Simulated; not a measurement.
# Br4Si2H8C2, a composed functional: a self-consistent calculation at fixed positions

Program: an electronic-structure code (development build), plane waves with its own PAW datasets. The cell is a known structure type with other elements put in, then strained and with its atoms displaced. It was generated, and needn't be a real material.

## Input

Lengths are in Å, energies in eV and positions fractional. Keys for the starting density, mixing and convergence are left out.

```yaml
crystal:
  lattice:
    - [5.928218, 0.053798, 0.041889]
    - [-2.807917, 5.85847, -0.053218]
    - [-0.831959, -2.763984, 7.685663]
  atoms:
    - { symbol: Br, position: [0.963313, 0.837836, 0.163959] }
    - { symbol: Br, position: [0.053697, 0.157846, 0.846166] }
    - { symbol: Br, position: [0.475469, 0.671535, 0.347438] }
    - { symbol: Br, position: [0.516495, 0.308317, 0.644894] }
    - { symbol: Si, position: [0.779814, 0.629098, 0.301018] }
    - { symbol: Si, position: [0.220094, 0.370448, 0.710194] }
    - { symbol: H, position: [0.962406, 0.741023, 0.474608] }
    - { symbol: H, position: [0.04952, 0.27214, 0.530064] }
    - { symbol: C, position: [0.681318, 0.303914, 0.197248] }
    - { symbol: C, position: [0.322802, 0.695732, 0.810844] }
    - { symbol: H, position: [0.541104, 0.225083, 0.048039] }
    - { symbol: H, position: [0.443409, 0.747003, 0.932053] }
    - { symbol: H, position: [0.579906, 0.199857, 0.267882] }
    - { symbol: H, position: [0.434067, 0.808701, 0.738868] }
    - { symbol: H, position: [0.845611, 0.278585, 0.166715] }
    - { symbol: H, position: [0.163878, 0.718013, 0.829616] }
kpoints:
  mp_grid: { grid: [4, 3, 3], shift: [0.5, 0.0, 0.5] }
magnetization:
  spin_polarized: false
scf:
  occupations: { method: fermi_dirac, width: 0.0328 }
  lower_state_search: "off"
hamiltonian:
  pseudopotentials: { kind: paw }
  xc: { exchange: slater, correlation: pbe }
basis:
  ecutwfc: 420
```

## Result

- Free energy: -12403.8905 eV per cell, -775.2432 eV per atom (its zero depends on the PAW datasets)
- Energy extrapolated to zero smearing: -12403.8905 eV per cell
- Valence electrons: 52
- k-points at the start of the run: 18
- Spin: not polarised

Electrons near each atom are the smooth valence density's integral over a sphere (radii in Å: Br 1.40, Si 1.40, H 0.66, C 1.06). The spheres may overlap, only waves up to 11 Å⁻¹ are summed, and the values aren't ionic charges.

| Atom | Electrons |
|---|---|
| Br 1 | 6.27 |
| Br 2 | 6.28 |
| Br 3 | 6.29 |
| Br 4 | 6.25 |
| Si 5 | 4.78 |
| Si 6 | 4.70 |
| H 7 | 0.69 |
| H 8 | 0.68 |
| C 9 | 4.40 |
| C 10 | 4.60 |
| H 11 | 0.66 |
| H 12 | 0.89 |
| H 13 | 0.89 |
| H 14 | 0.81 |
| H 15 | 0.82 |
| H 16 | 0.91 |

Long-wave Fourier components of the smooth valence density, as its integral over the cell times exp(-iG·r), in electrons:

| h k l | d, Å | Re | Im |
|---|---|---|---|
| 0 0 1 | 7.676 | 0.65 | -0.25 |
| 0 1 0 | 5.527 | -4.55 | -0.21 |
| 0 1 -1 | 5.460 | -3.61 | -0.31 |
| 1 0 0 | 5.210 | -2.85 | -0.85 |
| 1 -1 0 | 5.201 | 5.96 | -0.48 |
| 1 0 -1 | 4.896 | -6.42 | -0.17 |
| 1 -1 1 | 4.477 | -8.73 | 0.44 |
| 1 -1 -1 | 4.152 | 4.94 | 0.43 |
| 0 1 1 | 3.897 | 10.5 | 0.54 |
| 1 0 1 | 3.895 | 17.1 | -0.73 |
| 0 0 2 | 3.838 | -12.8 | 0.64 |
| 0 1 -2 | 3.826 | 10.6 | -0.06 |
| 1 0 -2 | 3.524 | -3.59 | 0.11 |
| 1 1 -1 | 3.317 | 1.42 | 0.24 |

This state isn't known to be the ground state.
